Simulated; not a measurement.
# Sb2I4Sn, a composed functional: a self-consistent calculation at fixed positions

Program: an electronic-structure code (development build), plane waves with its own PAW datasets. The cell is a known structure type with other elements put in, then strained and with its atoms displaced. It was generated, and needn't be a real material.

## Input

Lengths are in Å, energies in eV and positions fractional. Keys for the starting density, mixing and convergence are left out.

```yaml
crystal:
  lattice:
    - [4.62045, 0.059139, 0.221791]
    - [-2.259009, 3.95994, -0.243158]
    - [-1.577863, 0.807726, 14.132465]
  atoms:
    - { symbol: Sb, position: [0.411607, 0.535829, 0.301708] }
    - { symbol: Sb, position: [0.569581, 0.43934, 0.705826] }
    - { symbol: I, position: [0.129462, 0.821848, 0.435614] }
    - { symbol: I, position: [0.871313, 0.137035, 0.565398] }
    - { symbol: Sn, position: [0.01362, 0.004084, 0.989491] }
    - { symbol: I, position: [0.301856, 0.729532, 0.854161] }
    - { symbol: I, position: [0.706775, 0.279198, 0.148221] }
kpoints:
  mp_grid: { grid: [5, 5, 2], shift: [0.0, 0.5, 0.5] }
magnetization:
  spin_polarized: false
scf:
  occupations: { method: fermi_dirac }
  lower_state_search: "off"
hamiltonian:
  pseudopotentials: { kind: paw }
  xc:
    exchange: { pbe: { weight: 1.0, kappa: 1.247, mu: 0.1799 } }
    correlation: lda
basis:
  ecutwfc: 420
```

## Result

- Free energy: -49239.8303 eV per cell, -7034.2615 eV per atom (its zero depends on the PAW datasets)
- Energy extrapolated to zero smearing: -49239.6977 eV per cell
- Valence electrons: 112
- k-points at the start of the run: 25
- Spin: not polarised

Electrons near each atom are the smooth valence density's integral over a sphere (radii in Å: Sb 1.40, I 1.40, Sn 1.40). The spheres may overlap, only waves up to 11 Å⁻¹ are summed, and the values aren't ionic charges.

| Atom | Electrons |
|---|---|
| Sb 1 | 12.88 |
| Sb 2 | 12.89 |
| I 3 | 15.07 |
| I 4 | 15.07 |
| Sn 5 | 12.00 |
| I 6 | 15.07 |
| I 7 | 15.06 |

Long-wave Fourier components of the smooth valence density, as its integral over the cell times exp(-iG·r), in electrons:

| h k l | d, Å | Re | Im |
|---|---|---|---|
| 0 0 1 | 14.211 | -5.54 | 1.03 |
| 0 0 2 | 7.106 | 2.82 | 2.59 |
| 0 0 3 | 4.737 | -5.29 | 1.45 |
| 1 0 0 | 4.040 | 0.74 | -1.77 |
| 0 1 0 | 3.990 | -0.94 | -0.02 |
| 1 -1 0 | 3.952 | -2.98 | -0.14 |
| 1 0 -1 | 3.931 | -6.61 | 0.23 |
| 1 -1 -1 | 3.874 | 0.48 | -3.23 |
| 0 1 1 | 3.865 | -3.88 | 1.25 |
| 1 0 1 | 3.843 | -2.50 | -0.68 |
| 0 1 -1 | 3.817 | 6.31 | -3.86 |
| 1 -1 1 | 3.744 | -6.02 | 0.35 |
| 1 0 -2 | 3.579 | -2.65 | -0.81 |
| 1 -1 -2 | 3.554 | 1.23 | 0.90 |

This state isn't known to be the ground state.
